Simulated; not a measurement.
# La2Fe2As2O, a composed functional: a self-consistent calculation at fixed positions

Program: an electronic-structure code (development build), plane waves with its own PAW datasets. The cell is a crystal's, with a point defect. It was generated, and needn't be a real material.

## Input

Lengths are in Å, energies in eV and positions fractional. Keys for the starting density, mixing and convergence are left out.

```yaml
crystal:
  lattice:
    - [4.081593, 0.017911, 0.004854]
    - [0.017911, 4.06181, -0.007049]
    - [0.010514, -0.015268, 8.782667]
  atoms:
    - { symbol: La, position: [0.248468, 0.248012, 0.138117] }
    - { symbol: La, position: [0.739166, 0.744684, 0.850652] }
    - { symbol: Fe, position: [0.747289, 0.255328, 0.500585] }
    - { symbol: Fe, position: [0.26371, 0.746635, 0.502716] }
    - { symbol: As, position: [0.253811, 0.242514, 0.642989] }
    - { symbol: As, position: [0.755996, 0.744848, 0.351791] }
    - { symbol: O, position: [0.263091, 0.738966, 0.000896] }
kpoints:
  mp_grid: { grid: [5, 5, 2], shift: [0.5, 0.5, 0.0] }
magnetization:
  spin_polarized: false
scf:
  occupations: { method: fermi_dirac, width: 0.037 }
  lower_state_search: "off"
hamiltonian:
  pseudopotentials: { kind: paw }
  xc: { exchange: { pbe: 0.88, slater: 0.12 }, correlation: pbe }
total_charge: -2
basis:
  ecutwfc: 420
```

## Result

- Free energy: -31612.8165 eV per cell, -4516.1166 eV per atom (its zero depends on the PAW datasets)
- Energy extrapolated to zero smearing: -31612.8035 eV per cell
- Valence electrons: 92
- k-points at the start of the run: 26
- Spin: not polarised

Electrons near each atom are the smooth valence density's integral over a sphere (radii in Å: La 1.40, Fe 1.40, As 1.40, O 0.95). The spheres may overlap, only waves up to 11 Å⁻¹ are summed, and the values aren't ionic charges.

| Atom | Electrons |
|---|---|
| La 1 | 8.39 |
| La 2 | 8.38 |
| Fe 3 | 15.97 |
| Fe 4 | 15.97 |
| As 5 | 14.47 |
| As 6 | 14.40 |
| O 7 | 5.73 |

Long-wave Fourier components of the smooth valence density, as its integral over the cell times exp(-iG·r), in electrons:

| h k l | d, Å | Re | Im |
|---|---|---|---|
| 0 0 1 | 8.783 | -30.3 | 0.43 |
| 0 0 2 | 4.391 | 23.1 | -1.05 |
| 1 0 0 | 4.082 | -2.01 | -4.95 |
| 0 1 0 | 4.062 | -1.04 | 4.99 |
| 1 0 1 | 3.705 | 10.2 | -5.84 |
| 1 0 -1 | 3.698 | -8.97 | -3.98 |
| 0 1 -1 | 3.691 | -9.15 | 4.31 |
| 0 1 1 | 3.682 | 9.52 | 5.32 |
| 1 0 2 | 2.993 | -29.0 | -5.22 |
| 0 1 -2 | 2.987 | 25.8 | 4.15 |
| 1 0 -2 | 2.986 | 25.8 | -5.88 |
| 0 1 2 | 2.977 | -27.5 | 2.29 |
| 0 0 3 | 2.928 | -6.76 | 0.80 |
| 1 1 0 | 2.892 | -0.14 | -1.62 |

This state isn't known to be the ground state.
